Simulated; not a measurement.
# MoO6CoSr2, PBE +U: a self-consistent calculation at fixed positions

Program: an electronic-structure code (development build), plane waves with its own PAW datasets. The cell is strained, with displaced atoms. It was generated, and needn't be a real material.

## Input

Lengths are in Å, energies in eV and positions fractional. Keys for the starting density, mixing and convergence are left out.

```yaml
crystal:
  lattice:
    - [-0.108752, 3.844036, 3.96412]
    - [3.950278, -0.126337, 3.981705]
    - [3.848533, 3.759876, -0.024592]
  atoms:
    - { symbol: Mo, position: [0.059806, 0.968918, 0.964689], spin: 2.0 }
    - { symbol: O, position: [0.717083, 0.279171, 0.226737] }
    - { symbol: O, position: [0.211282, 0.753029, 0.281743] }
    - { symbol: O, position: [0.255803, 0.753725, 0.701157] }
    - { symbol: O, position: [0.734222, 0.167279, 0.750389] }
    - { symbol: O, position: [0.269807, 0.19102, 0.732206] }
    - { symbol: O, position: [0.798583, 0.713418, 0.276612] }
    - { symbol: Co, position: [0.538344, 0.474628, 0.502058], spin: -3.0 }
    - { symbol: Sr, position: [0.237026, 0.255867, 0.263065] }
    - { symbol: Sr, position: [0.73116, 0.77793, 0.76418] }
kpoints:
  mp_grid: { grid: [4, 4, 4], shift: [0.0, 0.5, 0.0] }
magnetization:
  spin_polarized: true
scf:
  occupations: { method: fermi_dirac, width: 0.0374 }
hamiltonian:
  pseudopotentials: { kind: paw }
  xc: pbe
  hubbard:
    projectors: all-electron-ortho-atomic
    sites:
      - { species: Co, l: d, u_eff: 4.0 }
      - { species: Mo, l: d, u_eff: 1.42 }
    double_counting: amf
basis:
  ecutwfc: 420
```

## Result

- Free energy: -20581.5184 eV per cell, -2058.1518 eV per atom (its zero depends on the PAW datasets)
- Energy extrapolated to zero smearing: -20581.5183 eV per cell
- Valence electrons: 87
- k-points at the start of the run: 32
- Spin: collinear
- Total spin moment of the cell: about -1.0 μB

Electrons near each atom are the smooth valence density's integral over a sphere (radii in Å: Mo 1.40, O 0.95, Co 1.39, Sr 1.40). The spheres may overlap, only waves up to 11 Å⁻¹ are summed, and the values aren't ionic charges. The spin moments are the program's own, from other spheres that don't overlap.

| Atom | Electrons | Spin moment, μB |
|---|---|---|
| Mo 1 | 13.78 | -0.08 |
| O 2 | 5.66 | 0.00 |
| O 3 | 5.71 | 0.01 |
| O 4 | 5.75 | 0.00 |
| O 5 | 5.77 | 0.01 |
| O 6 | 5.86 | -0.03 |
| O 7 | 5.70 | -0.01 |
| Co 8 | 17.40 | -0.70 |
| Sr 9 | 8.09 | 0.00 |
| Sr 10 | 8.24 | 0.00 |

Long-wave Fourier components of the smooth valence density, as the integral over the cell of the density times exp(-iG·r), in electrons:

| h k l | d, Å | Re | Im |
|---|---|---|---|
| 0 1 0 | 4.638 | -0.67 | 0.62 |
| 1 0 0 | 4.610 | -4.40 | -0.16 |
| 0 0 1 | 4.477 | -7.85 | 2.24 |
| 1 1 1 | 4.440 | -5.17 | 1.02 |
| 1 1 0 | 3.985 | 20.4 | 0.34 |
| 0 1 1 | 3.949 | 19.4 | 11.1 |
| 1 0 1 | 3.861 | 19.7 | -5.06 |
| 1 -1 0 | 2.838 | 16.6 | -12.1 |
| 1 0 -1 | 2.808 | 17.2 | -0.04 |
| 1 2 1 | 2.802 | 17.2 | 1.01 |
| 0 1 -1 | 2.788 | 19.3 | -6.78 |
| 2 1 1 | 2.758 | 19.1 | -6.39 |
| 1 1 2 | 2.689 | 18.6 | -5.95 |
| 0 2 1 | 2.416 | 1.05 | 3.32 |

This state isn't known to be the ground state.
